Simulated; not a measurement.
# Ba3MgNb2O9, PBE: a self-consistent calculation at fixed positions

Program: an electronic-structure code (development build), plane waves with its own PAW datasets. The cell matches entry 4000398 of the Crystallography Open Database, at 1.020 times its volume per atom.

## Input

Lengths are in Å, energies in eV and positions fractional. Keys for the starting density, mixing and convergence are left out.

```yaml
crystal:
  lattice:
    - [5.813151, 0.0, 0.0]
    - [-2.906576, 5.034339, 0.0]
    - [0.0, 0.0, 7.133899]
  atoms:
    - { symbol: Ba, position: [0.33333, 0.66667, 0.66814] }
    - { symbol: Ba, position: [0.66667, 0.33333, 0.33186] }
    - { symbol: Ba, position: [0.0, 0.0, 0.0] }
    - { symbol: Mg, position: [0.0, 0.0, 0.5] }
    - { symbol: Nb, position: [0.33333, 0.66667, 0.17921] }
    - { symbol: Nb, position: [0.66667, 0.33333, 0.82079] }
    - { symbol: O, position: [0.5, 0.0, 0.0] }
    - { symbol: O, position: [0.0, 0.5, 0.0] }
    - { symbol: O, position: [0.5, 0.5, 0.0] }
    - { symbol: O, position: [0.17061, 0.34122, 0.3257] }
    - { symbol: O, position: [0.65878, 0.82939, 0.3257] }
    - { symbol: O, position: [0.17061, 0.82939, 0.3257] }
    - { symbol: O, position: [0.34122, 0.17061, 0.6743] }
    - { symbol: O, position: [0.82939, 0.65878, 0.6743] }
    - { symbol: O, position: [0.82939, 0.17061, 0.6743] }
kpoints:
  mp_grid: { grid: [4, 4, 3], shift: [0.0, 0.0, 0.5] }
magnetization:
  spin_polarized: false
scf:
  occupations: { method: fermi_dirac }
  lower_state_search: "off"
hamiltonian:
  pseudopotentials: { kind: paw }
  xc: pbe
basis:
  ecutwfc: 420
```

## Result

- Free energy: -34005.5709 eV per cell, -2267.0381 eV per atom (its zero depends on the PAW datasets)
- Energy extrapolated to zero smearing: -34005.5709 eV per cell
- Valence electrons: 120
- k-points at the start of the run: 9
- Spin: not polarised

Electrons near each atom are the smooth valence density's integral over a sphere (radii in Å: Ba 1.40, Mg 1.40, Nb 1.40, O 0.95). The spheres may overlap, only waves up to 11 Å⁻¹ are summed, and the values aren't ionic charges.

| Atom | Electrons |
|---|---|
| Ba 1 | 7.39 |
| Ba 2 | 7.39 |
| Ba 3 | 7.39 |
| Mg 4 | 9.49 |
| Nb 5 | 11.95 |
| Nb 6 | 11.95 |
| O 7 | 5.71 |
| O 8 | 5.71 |
| O 9 | 5.71 |
| O 10 | 5.72 |
| O 11 | 5.72 |
| O 12 | 5.72 |
| O 13 | 5.72 |
| O 14 | 5.72 |
| O 15 | 5.72 |

Long-wave Fourier components of the smooth valence density, as its integral over the cell times exp(-iG·r), in electrons:

| h k l | d, Å | Re | Im |
|---|---|---|---|
| 0 0 1 | 7.134 | 2.07 | 0.00 |
| 0 1 0 | 5.034 | -2.22 | 0.00 |
| 1 0 0 | 5.034 | -2.22 | 0.00 |
| 1 -1 0 | 5.034 | -2.22 | 0.00 |
| 0 1 1 | 4.113 | 3.11 | 0.00 |
| 0 1 -1 | 4.113 | -24.9 | 0.00 |
| 1 0 1 | 4.113 | -24.9 | 0.00 |
| 1 0 -1 | 4.113 | 3.11 | 0.00 |
| 1 -1 1 | 4.113 | 3.11 | 0.00 |
| 1 -1 -1 | 4.113 | -24.9 | 0.00 |
| 0 0 2 | 3.567 | -4.85 | 0.00 |
| 0 1 2 | 2.910 | 16.2 | 0.00 |
| 0 1 -2 | 2.910 | 2.65 | 0.00 |
| 1 0 2 | 2.910 | 2.65 | 0.00 |

This state isn't known to be the ground state.
